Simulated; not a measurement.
# Ru4Th2, r2SCAN with spin-orbit coupling: a self-consistent calculation at fixed positions

Program: an electronic-structure code (development build), plane waves with its own PAW datasets. The cell is a known structure type with other elements put in, then strained and with its atoms displaced. It was generated, and needn't be a real material.

## Input

Lengths are in Å, energies in eV and positions fractional. Keys for the starting density, mixing and convergence are left out.

```yaml
crystal:
  lattice:
    - [-0.049329, 3.81491, 3.67768]
    - [3.757803, -0.073686, 3.702037]
    - [3.730216, 3.811681, -0.046099]
  atoms:
    - { symbol: Ru, position: [0.644526, 0.621255, 0.578771], spin: 2, spin_axis: [0.6994, 0.71468, -0.00864] }
    - { symbol: Ru, position: [0.139408, 0.633865, 0.643053], spin: 2, spin_axis: [0.6994, 0.71468, -0.00864] }
    - { symbol: Ru, position: [0.6353, 0.603448, 0.146583], spin: 2, spin_axis: [0.6994, 0.71468, -0.00864] }
    - { symbol: Ru, position: [0.612094, 0.146103, 0.628285], spin: 2, spin_axis: [0.6994, 0.71468, -0.00864] }
    - { symbol: Th, position: [0.981547, 0.015991, 0.98491] }
    - { symbol: Th, position: [0.216258, 0.290092, 0.235724] }
kpoints:
  mp_grid: { grid: [4, 4, 4], shift: [0.0, 0.5, 0.0] }
magnetization:
  noncollinear: true
  spin_orbit: true
scf:
  occupations: { method: fermi_dirac }
hamiltonian:
  pseudopotentials: { kind: paw_fr }
  xc: r2scan
basis:
  ecutwfc: 500
```

## Result

- Free energy: -49964.6119 eV per cell, -8327.4353 eV per atom (its zero depends on the PAW datasets)
- Energy extrapolated to zero smearing: -49964.5124 eV per cell
- Valence electrons: 88
- k-points at the start of the run: 64
- Spin: spinor wavefunctions, with every site's spin moment under 0.01 μB

Electrons near each atom are the smooth valence density's integral over a sphere (radii in Å: Ru 1.40, Th 1.40). The spheres may overlap, only waves up to 11 Å⁻¹ are summed, and the values aren't ionic charges.

| Atom | Electrons |
|---|---|
| Ru 1 | 15.58 |
| Ru 2 | 15.46 |
| Ru 3 | 15.53 |
| Ru 4 | 15.46 |
| Th 5 | 8.75 |
| Th 6 | 8.80 |

Long-wave Fourier components of the smooth valence density, as its integral over the cell times exp(-iG·r), in electrons:

| h k l | d, Å | Re | Im |
|---|---|---|---|
| 0 1 0 | 4.407 | -14.7 | 8.26 |
| 1 0 0 | 4.370 | -9.21 | 11.9 |
| 0 0 1 | 4.367 | -12.5 | 8.65 |
| 1 1 1 | 4.296 | -16.2 | -4.81 |
| 1 0 1 | 3.849 | 7.50 | -0.82 |
| 0 1 1 | 3.768 | 3.45 | 1.51 |
| 1 1 0 | 3.712 | 1.92 | 0.29 |
| 1 -1 0 | 2.720 | 5.50 | -2.58 |
| 0 1 -1 | 2.697 | 5.66 | -4.77 |
| 1 1 2 | 2.666 | 6.08 | -5.23 |
| 1 0 -1 | 2.653 | 4.81 | -2.97 |
| 2 1 1 | 2.647 | 5.84 | 2.74 |
| 1 2 1 | 2.636 | 5.37 | -2.67 |
| 1 -1 1 | 2.333 | 10.6 | -13.2 |

This state isn't known to be the ground state.
